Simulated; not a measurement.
# Cu4Zn2Sn2S8, revPBE +U: a self-consistent calculation at fixed positions

Program: an electronic-structure code (development build), plane waves with its own PAW datasets. The cell is a slab in vacuum. It was generated, and needn't be a real material.

## Input

Lengths are in Å, energies in eV and positions fractional. Keys for the starting density, mixing and convergence are left out.

```yaml
crystal:
  lattice:
    - [5.357806, 0.0, 0.0]
    - [2.715291, -6.05717, 0.0]
    - [0.0, 0.0, 21.441188]
  atoms:
    - { symbol: Cu, position: [0.008345, 0.035345, 0.02351] }
    - { symbol: Cu, position: [0.735928, 0.444185, 0.24089] }
    - { symbol: Cu, position: [0.680436, 0.62671, 0.075602] }
    - { symbol: Cu, position: [0.508413, 0.973509, 0.294648] }
    - { symbol: Zn, position: [0.074549, 0.838501, 0.178147] }
    - { symbol: Zn, position: [0.885762, 0.210214, 0.418845] }
    - { symbol: Sn, position: [0.370787, 0.19296, 0.119513] }
    - { symbol: Sn, position: [0.13752, 0.635439, 0.362765] }
    - { symbol: S, position: [0.164863, 0.107273, 0.224261] }
    - { symbol: S, position: [0.955806, 0.523499, 0.449985] }
    - { symbol: S, position: [0.114164, 0.323876, 0.045102] }
    - { symbol: S, position: [0.851998, 0.703303, 0.275022] }
    - { symbol: S, position: [0.814926, 0.901721, 0.112465] }
    - { symbol: S, position: [0.575483, 0.320543, 0.329827] }
    - { symbol: S, position: [0.511232, 0.475276, 0.146839] }
    - { symbol: S, position: [0.306882, 0.908211, 0.390152] }
kpoints:
  mp_grid: { grid: [4, 3, 1], shift: [0.5, 0.5, 0.0] }
magnetization:
  spin_polarized: false
scf:
  occupations: { method: fermi_dirac, width: 0.0544 }
hamiltonian:
  pseudopotentials: { kind: paw }
  xc: revpbe
  hubbard:
    projectors: all-electron-ortho-atomic
    sites: [{ species: Cu, l: d, u_eff: 1.23 }]
basis:
  ecutwfc: 420
```

## Result

- Free energy: -52458.4874 eV per cell, -3278.6555 eV per atom (its zero depends on the PAW datasets)
- Energy extrapolated to zero smearing: -52458.4834 eV per cell
- Valence electrons: 176
- k-points at the start of the run: 6
- Spin: not polarised

Electrons near each atom are the smooth valence density's integral over a sphere (radii in Å: Cu 1.40, Zn 1.40, Sn 1.40, S 1.32). The spheres may overlap, only waves up to 11 Å⁻¹ are summed, and the values aren't ionic charges.

| Atom | Electrons |
|---|---|
| Cu 1 | 18.24 |
| Cu 2 | 18.69 |
| Cu 3 | 18.49 |
| Cu 4 | 18.89 |
| Zn 5 | 11.78 |
| Zn 6 | 11.09 |
| Sn 7 | 12.69 |
| Sn 8 | 12.39 |
| S 9 | 5.37 |
| S 10 | 5.30 |
| S 11 | 5.68 |
| S 12 | 5.72 |
| S 13 | 5.79 |
| S 14 | 5.35 |
| S 15 | 5.48 |
| S 16 | 5.32 |

Eigenvalues of the Hubbard occupation matrices (for one spin):

- Cu 1 3d: 0.97 0.99 0.99 1.00 1.00
- Cu 2 3d: 0.97 0.97 0.98 0.99 0.99
- Cu 3 3d: 0.97 0.98 0.99 0.99 0.99
- Cu 4 3d: 0.96 0.97 0.98 0.98 0.99

Long-wave Fourier components of the smooth valence density, as its integral over the cell times exp(-iG·r), in electrons:

| h k l | d, Å | Re | Im |
|---|---|---|---|
| 0 0 1 | 21.441 | 27.8 | -117 |
| 0 0 2 | 10.721 | -11.9 | -12.5 |
| 0 0 3 | 7.147 | 21.0 | -30.0 |
| 0 1 0 | 6.057 | 6.59 | 0.40 |
| 0 1 1 | 5.829 | 13.6 | 0.76 |
| 0 1 -1 | 5.829 | 5.84 | 0.99 |
| 0 0 4 | 5.360 | 0.07 | -24.4 |
| 0 1 2 | 5.274 | 7.35 | -4.78 |
| 0 1 -2 | 5.274 | 4.53 | -8.83 |
| 1 1 0 | 4.911 | 3.76 | -25.4 |
| 1 0 0 | 4.889 | 11.9 | 18.3 |
| 1 1 1 | 4.787 | -8.41 | -8.31 |
| 1 1 -1 | 4.787 | 17.4 | -15.6 |
| 1 0 1 | 4.767 | 16.5 | 11.8 |

This state isn't known to be the ground state.
